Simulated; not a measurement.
# PbIO6H3, a composed functional: a self-consistent calculation at fixed positions

Program: an electronic-structure code (development build), plane waves with its own PAW datasets. The cell is a known structure type with other elements put in, then strained and with its atoms displaced. It was generated, and needn't be a real material.

## Input

Lengths are in Å, energies in eV and positions fractional. Keys for the starting density, mixing and convergence are left out.

```yaml
crystal:
  lattice:
    - [4.921302, -0.108075, -0.0023]
    - [2.287878, 4.812381, -0.040735]
    - [1.298885, 1.934259, 5.236983]
  atoms:
    - { symbol: Pb, position: [0.001829, 0.995838, 0.998384] }
    - { symbol: I, position: [0.527344, 0.521418, 0.481985] }
    - { symbol: O, position: [0.770756, 0.425587, 0.728912] }
    - { symbol: O, position: [0.535668, 0.88909, 0.318742] }
    - { symbol: O, position: [0.505414, 0.125323, 0.677614] }
    - { symbol: H, position: [0.704485, 0.134746, 0.697087] }
    - { symbol: O, position: [0.274032, 0.574027, 0.248633] }
    - { symbol: O, position: [0.872815, 0.343442, 0.274108] }
    - { symbol: H, position: [0.94281, 0.266949, 0.449256] }
    - { symbol: O, position: [0.176317, 0.667687, 0.704562] }
    - { symbol: H, position: [0.215087, 0.548784, 0.888922] }
kpoints:
  mp_grid: { grid: [4, 4, 4], shift: [0.0, 0.5, 0.0] }
magnetization:
  spin_polarized: false
scf:
  occupations: { method: fermi_dirac }
  lower_state_search: "off"
hamiltonian:
  pseudopotentials: { kind: paw }
  xc: { exchange: rpbe, correlation: lda }
basis:
  ecutwfc: 420
```

## Result

- Free energy: -23100.7008 eV per cell, -2100.0637 eV per atom (its zero depends on the PAW datasets)
- Energy extrapolated to zero smearing: -23100.7007 eV per cell
- Valence electrons: 70
- k-points at the start of the run: 32
- Spin: not polarised

Electrons near each atom are the smooth valence density's integral over a sphere (radii in Å: Pb 1.40, I 1.40, O 0.95, H 0.66). The spheres may overlap, only waves up to 11 Å⁻¹ are summed, and the values aren't ionic charges.

| Atom | Electrons |
|---|---|
| Pb 1 | 11.94 |
| I 2 | 16.50 |
| O 3 | 5.83 |
| O 4 | 5.75 |
| O 5 | 5.81 |
| H 6 | 1.01 |
| O 7 | 5.77 |
| O 8 | 5.86 |
| H 9 | 1.03 |
| O 10 | 5.87 |
| H 11 | 0.97 |

Long-wave Fourier components of the smooth valence density, as its integral over the cell times exp(-iG·r), in electrons:

| h k l | d, Å | Re | Im |
|---|---|---|---|
| 0 0 1 | 5.253 | -10.9 | -0.80 |
| 0 1 0 | 4.566 | -10.0 | 0.90 |
| 1 0 0 | 4.481 | -6.44 | 2.77 |
| 0 1 1 | 4.242 | 22.5 | 1.06 |
| 1 1 0 | 3.999 | 21.7 | -2.84 |
| 1 1 1 | 3.941 | -6.70 | 4.69 |
| 1 0 1 | 3.530 | 20.7 | -2.17 |
| 1 0 -1 | 3.300 | 22.0 | -4.35 |
| 0 1 -1 | 2.977 | 12.9 | -1.67 |
| 1 -1 0 | 2.742 | -2.85 | 2.43 |
| 1 1 -1 | 2.740 | 5.79 | 2.49 |
| 0 1 2 | 2.715 | 3.13 | 0.65 |
| 1 1 2 | 2.685 | 19.0 | -2.39 |
| 1 2 1 | 2.631 | 7.15 | -0.97 |

This state isn't known to be the ground state.
